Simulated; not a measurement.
# Ca3PGe, Hartree-Fock: a self-consistent calculation at fixed positions

Program: an electronic-structure code (development build), plane waves with its own PAW datasets. The cell is a known structure type with other elements put in, at an estimated volume. It was generated, and needn't be a real material.

## Input

Lengths are in Å, energies in eV and positions fractional. Keys for the starting density, mixing and convergence are left out.

```yaml
crystal:
  lattice:
    - [4.939892, 0.0, 0.0]
    - [0.0, 4.939892, 0.0]
    - [0.0, 0.0, 4.939892]
  atoms:
    - { symbol: Ca, position: [0.5, 0.5, 0.0] }
    - { symbol: Ca, position: [0.0, 0.5, 0.5] }
    - { symbol: Ca, position: [0.5, 0.0, 0.5] }
    - { symbol: P, position: [0.5, 0.5, 0.5] }
    - { symbol: Ge, position: [0.0, 0.0, 0.0] }
kpoints:
  mp_grid: { grid: [2, 2, 2], shift: [0, 0, 0] }
magnetization:
  spin_polarized: false
scf:
  occupations: { method: fermi_dirac }
hamiltonian:
  pseudopotentials: { kind: paw }
  xc: hf
basis:
  ecutwfc: 420
```

## Result

The hybrid ran on the mesh above. Its free energy and density were then corrected to a 4×4×4 mesh, by adding the change that a PBE run showed between the two meshes.

- Free energy: -10396.0721 eV per cell, -2079.2144 eV per atom (its zero depends on the PAW datasets)
- Valence electrons: 49
- k-points at the start of the run: 4
- Spin: not polarised

Electrons near each atom are the smooth valence density's integral over a sphere (radii in Å: Ca 1.40, P 1.39, Ge 1.40). The spheres may overlap, only waves up to 11 Å⁻¹ are summed, and the values aren't ionic charges.

| Atom | Electrons |
|---|---|
| Ca 1 | 8.56 |
| Ca 2 | 8.56 |
| Ca 3 | 8.56 |
| P 4 | 5.34 |
| Ge 5 | 12.69 |

Long-wave Fourier components of the smooth valence density, as its integral over the cell times exp(-iG·r), in electrons:

| h k l | d, Å | Re | Im |
|---|---|---|---|
| 0 0 1 | 4.940 | 0.70 | 0.00 |
| 0 1 0 | 4.940 | 0.70 | 0.00 |
| 1 0 0 | 4.940 | 0.70 | 0.00 |
| 0 1 1 | 3.493 | 6.97 | 0.00 |
| 0 1 -1 | 3.493 | 6.97 | 0.00 |
| 1 0 1 | 3.493 | 6.97 | 0.00 |
| 1 0 -1 | 3.493 | 6.97 | 0.00 |
| 1 1 0 | 3.493 | 6.97 | 0.00 |
| 1 -1 0 | 3.493 | 6.97 | 0.00 |
| 1 1 1 | 2.852 | 23.6 | 0.00 |
| 1 1 -1 | 2.852 | 23.6 | 0.00 |
| 1 -1 1 | 2.852 | 23.6 | 0.00 |
| 1 -1 -1 | 2.852 | 23.6 | 0.00 |
| 0 0 2 | 2.470 | 23.5 | 0.00 |

This state isn't known to be the ground state.
